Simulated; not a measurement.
# Lu3N12C6, r2SCAN: a self-consistent calculation at fixed positions

Program: an electronic-structure code (development build), plane waves with its own PAW datasets. The cell is a crystal's, with a point defect. It was generated, and needn't be a real material.

## Input

Lengths are in Å, energies in eV and positions fractional. Keys for the starting density, mixing and convergence are left out.

```yaml
crystal:
  lattice:
    - [3.120821, 1.786044, 5.020324]
    - [-3.125065, 1.853689, 4.998011]
    - [-3.0079, -8.953654, 4.956626]
  atoms:
    - { symbol: Lu, position: [0.764717, 0.167495, 0.585881] }
    - { symbol: Lu, position: [0.23214, 0.838937, 0.404895] }
    - { symbol: Lu, position: [0.732432, 0.837973, 0.907553] }
    - { symbol: "N", position: [0.820074, 0.41218, 0.005806] }
    - { symbol: "N", position: [0.327196, 0.410538, 0.503395] }
    - { symbol: "N", position: [0.221548, 0.823814, 0.20456] }
    - { symbol: "N", position: [0.717956, 0.810299, 0.704429] }
    - { symbol: "N", position: [0.81821, 0.008592, 0.412194] }
    - { symbol: "N", position: [0.317893, 0.999077, 0.913522] }
    - { symbol: "N", position: [0.075447, 0.59373, 0.093243] }
    - { symbol: "N", position: [0.575643, 0.596136, 0.583578] }
    - { symbol: "N", position: [0.095988, 0.173227, 0.501291] }
    - { symbol: "N", position: [0.574069, 0.191859, 0.997401] }
    - { symbol: "N", position: [0.480229, 0.989772, 0.298681] }
    - { symbol: "N", position: [0.972087, 0.996672, 0.796709] }
    - { symbol: C, position: [0.652143, 0.002988, 0.35155] }
    - { symbol: C, position: [0.149365, 0.99816, 0.851848] }
    - { symbol: C, position: [0.70887, 0.302722, 0.99549] }
    - { symbol: C, position: [0.210477, 0.292756, 0.499116] }
    - { symbol: C, position: [0.148639, 0.703794, 0.149278] }
    - { symbol: C, position: [0.659516, 0.687527, 0.650024] }
kpoints:
  mp_grid: { grid: [4, 4, 2], shift: [0.5, 0.0, 0.0] }
magnetization:
  spin_polarized: false
scf:
  occupations: { method: cold, width: 0.1786 }
  lower_state_search: "off"
hamiltonian:
  pseudopotentials: { kind: paw }
  xc: r2scan
basis:
  ecutwfc: 500
```

## Result

- Free energy: -50364.2271 eV per cell, -2398.2965 eV per atom (its zero depends on the PAW datasets)
- Energy extrapolated to zero smearing: -50364.2275 eV per cell
- Valence electrons: 159
- k-points at the start of the run: 16
- Spin: not polarised

Electrons near each atom are the smooth valence density's integral over a sphere (radii in Å: Lu 1.40, N 1.02, C 1.06). The spheres may overlap, only waves up to 11 Å⁻¹ are summed, and the values aren't ionic charges.

| Atom | Electrons |
|---|---|
| Lu 1 | 22.97 |
| Lu 2 | 23.00 |
| Lu 3 | 22.92 |
| N 4 | 5.26 |
| N 5 | 5.31 |
| N 6 | 5.12 |
| N 7 | 5.37 |
| N 8 | 5.41 |
| N 9 | 5.25 |
| N 10 | 5.13 |
| N 11 | 5.31 |
| N 12 | 5.37 |
| N 13 | 4.98 |
| N 14 | 5.19 |
| N 15 | 5.35 |
| C 16 | 5.15 |
| C 17 | 5.14 |
| C 18 | 5.07 |
| C 19 | 5.04 |
| C 20 | 4.97 |
| C 21 | 5.05 |

Long-wave Fourier components of the smooth valence density, as its integral over the cell times exp(-iG·r), in electrons:

| h k l | d, Å | Re | Im |
|---|---|---|---|
| 0 0 1 | 10.142 | -20.4 | 11.7 |
| 1 0 0 | 5.314 | 1.58 | 21.1 |
| 0 1 1 | 5.280 | 0.43 | 21.1 |
| 1 1 0 | 5.264 | 19.7 | 7.96 |
| 0 1 0 | 5.125 | 45.6 | 18.0 |
| 0 0 2 | 5.071 | 39.7 | 20.4 |
| 1 0 -1 | 5.061 | 41.9 | 17.8 |
| 1 1 1 | 5.002 | -40.3 | -3.97 |
| 1 0 1 | 4.419 | -40.2 | 15.2 |
| 1 1 -1 | 4.400 | -34.6 | 17.2 |
| 0 1 2 | 4.339 | -36.5 | 16.0 |
| 0 1 -1 | 4.092 | -17.8 | 10.4 |
| 1 0 -2 | 4.012 | -17.4 | 11.2 |
| 1 1 2 | 3.975 | 15.0 | -11.2 |

This state isn't known to be the ground state.
